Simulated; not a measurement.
# Ba3Cr2O8, r2SCAN: a self-consistent calculation at fixed positions

Program: an electronic-structure code (development build), plane waves with its own PAW datasets. The cell is a slab in vacuum. It was generated, and needn't be a real material.

## Input

Lengths are in Å, energies in eV and positions fractional. Keys for the starting density, mixing and convergence are left out.

```yaml
crystal:
  lattice:
    - [8.108476, 0.0, 0.0]
    - [3.81709, 8.870422, 0.0]
    - [0.0, 0.0, 15.179781]
  atoms:
    - { symbol: Ba, position: [0.880057, 0.125832, 0.058286] }
    - { symbol: Ba, position: [0.282231, 0.316066, 0.042649] }
    - { symbol: Ba, position: [0.452764, 0.901262, 0.043973] }
    - { symbol: Cr, position: [0.679778, 0.533374, 0.044567] }
    - { symbol: Cr, position: [0.075842, 0.708359, 0.05046] }
    - { symbol: O, position: [0.853552, 0.842654, 0.045309] }
    - { symbol: O, position: [0.084534, 0.61345, 0.138016] }
    - { symbol: O, position: [0.579171, 0.095324, 0.140163] }
    - { symbol: O, position: [0.92896, 0.375572, 0.04473] }
    - { symbol: O, position: [0.65443, 0.635568, 0.138051] }
    - { symbol: O, position: [0.173153, 0.118244, 0.142896] }
    - { symbol: O, position: [0.527151, 0.456692, 0.043144] }
    - { symbol: O, position: [0.221951, 0.796574, 0.045569] }
kpoints:
  mp_grid: { grid: [3, 2, 1], shift: [0.0, 0.0, 0.0] }
magnetization:
  spin_polarized: false
scf:
  occupations: { method: fermi_dirac }
  lower_state_search: "off"
hamiltonian:
  pseudopotentials: { kind: paw }
  xc: r2scan
basis:
  ecutwfc: 500
```

## Result

- Free energy: -29205.4924 eV per cell, -2246.5763 eV per atom (its zero depends on the PAW datasets)
- Energy extrapolated to zero smearing: -29205.2995 eV per cell
- Valence electrons: 106
- k-points at the start of the run: 4
- Spin: not polarised

Electrons near each atom are the smooth valence density's integral over a sphere (radii in Å: Ba 1.40, Cr 1.40, O 0.95). The spheres may overlap, only waves up to 11 Å⁻¹ are summed, and the values aren't ionic charges.

| Atom | Electrons |
|---|---|
| Ba 1 | 7.32 |
| Ba 2 | 7.31 |
| Ba 3 | 7.35 |
| Cr 4 | 14.64 |
| Cr 5 | 15.35 |
| O 6 | 5.58 |
| O 7 | 5.67 |
| O 8 | 5.38 |
| O 9 | 5.54 |
| O 10 | 5.57 |
| O 11 | 5.41 |
| O 12 | 5.65 |
| O 13 | 5.68 |

Long-wave Fourier components of the smooth valence density, as its integral over the cell times exp(-iG·r), in electrons:

| h k l | d, Å | Re | Im |
|---|---|---|---|
| 0 0 1 | 15.180 | 91.1 | -42.1 |
| 0 1 0 | 8.870 | -10.8 | 12.4 |
| 0 1 1 | 7.659 | -7.44 | 13.5 |
| 0 1 -1 | 7.659 | -14.7 | 10.1 |
| 0 0 2 | 7.590 | 56.1 | -64.0 |
| 1 0 0 | 7.448 | 5.97 | 2.98 |
| 1 1 0 | 7.299 | 2.41 | -2.68 |
| 1 0 1 | 6.687 | 6.34 | 0.95 |
| 1 0 -1 | 6.687 | 4.96 | 5.26 |
| 1 1 1 | 6.578 | 3.88 | 0.06 |
| 1 1 -1 | 6.578 | 5.29 | -4.72 |
| 0 1 2 | 5.767 | -4.21 | 14.4 |
| 0 1 -2 | 5.767 | -18.1 | 5.46 |
| 1 0 2 | 5.316 | 6.45 | -1.00 |

This state isn't known to be the ground state.
